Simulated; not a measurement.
# I2Na2O4H8, r2SCAN: a self-consistent calculation at fixed positions

Program: an electronic-structure code (development build), plane waves with its own PAW datasets. The cell is strained, with displaced atoms. It was generated, and needn't be a real material.

## Input

Lengths are in Å, energies in eV and positions fractional. Keys for the starting density, mixing and convergence are left out.

```yaml
crystal:
  lattice:
    - [6.131592, 0.046999, 0.112703]
    - [-3.001492, 6.355773, -0.085347]
    - [-0.973588, -3.094839, 6.327074]
  atoms:
    - { symbol: I, position: [0.135613, 0.876663, 0.219813] }
    - { symbol: I, position: [0.868799, 0.122599, 0.775132] }
    - { symbol: Na, position: [0.817826, 0.642576, 0.481362] }
    - { symbol: Na, position: [0.182241, 0.36005, 0.51859] }
    - { symbol: O, position: [0.385928, 0.51413, 0.288662] }
    - { symbol: O, position: [0.615773, 0.486001, 0.714996] }
    - { symbol: O, position: [0.216627, 0.720415, 0.712047] }
    - { symbol: O, position: [0.786189, 0.280238, 0.28928] }
    - { symbol: H, position: [0.379671, 0.845699, 0.730335] }
    - { symbol: H, position: [0.616558, 0.152565, 0.267311] }
    - { symbol: H, position: [0.210802, 0.743362, 0.850539] }
    - { symbol: H, position: [0.790226, 0.258068, 0.149932] }
    - { symbol: H, position: [0.279341, 0.382966, 0.155961] }
    - { symbol: H, position: [0.727424, 0.623093, 0.845925] }
    - { symbol: H, position: [0.349311, 0.632601, 0.284506] }
    - { symbol: H, position: [0.653881, 0.370662, 0.718789] }
kpoints:
  mp_grid: { grid: [4, 3, 3], shift: [0.0, 0.5, 0.0] }
magnetization:
  spin_polarized: false
scf:
  occupations: { method: fermi_dirac }
  lower_state_search: "off"
hamiltonian:
  pseudopotentials: { kind: paw }
  xc: r2scan
basis:
  ecutwfc: 500
```

## Result

- Free energy: -20443.1826 eV per cell, -1277.6989 eV per atom (its zero depends on the PAW datasets)
- Energy extrapolated to zero smearing: -20443.1826 eV per cell
- Valence electrons: 84
- k-points at the start of the run: 19
- Spin: not polarised

Electrons near each atom are the smooth valence density's integral over a sphere (radii in Å: I 1.40, Na 1.40, O 0.95, H 0.66). The spheres may overlap, only waves up to 11 Å⁻¹ are summed, and the values aren't ionic charges.

| Atom | Electrons |
|---|---|
| I 1 | 15.14 |
| I 2 | 15.14 |
| Na 3 | 8.28 |
| Na 4 | 8.29 |
| O 5 | 6.04 |
| O 6 | 6.05 |
| O 7 | 6.04 |
| O 8 | 6.01 |
| H 9 | 1.04 |
| H 10 | 0.98 |
| H 11 | 1.10 |
| H 12 | 1.09 |
| H 13 | 1.09 |
| H 14 | 1.05 |
| H 15 | 1.07 |
| H 16 | 1.12 |

Long-wave Fourier components of the smooth valence density, as its integral over the cell times exp(-iG·r), in electrons:

| h k l | d, Å | Re | Im |
|---|---|---|---|
| 0 0 1 | 6.329 | -15.1 | 0.12 |
| 0 1 0 | 5.722 | -3.98 | 0.17 |
| 0 1 -1 | 5.670 | 6.76 | 0.19 |
| 1 -1 0 | 5.464 | 0.43 | 0.10 |
| 1 0 0 | 5.280 | 17.8 | -0.24 |
| 1 0 -1 | 4.885 | 13.9 | -0.61 |
| 1 -1 1 | 4.345 | -23.5 | -0.21 |
| 1 -1 -1 | 3.955 | 10.8 | -0.90 |
| 1 0 1 | 3.541 | -14.2 | -0.01 |
| 0 1 1 | 3.538 | 20.9 | 0.28 |
| 1 1 -1 | 3.514 | 11.8 | -0.31 |
| 0 1 -2 | 3.501 | -18.5 | 0.87 |
| 1 -2 1 | 3.385 | -22.9 | 0.44 |
| 1 -2 0 | 3.293 | -34.6 | 0.10 |

This state isn't known to be the ground state.
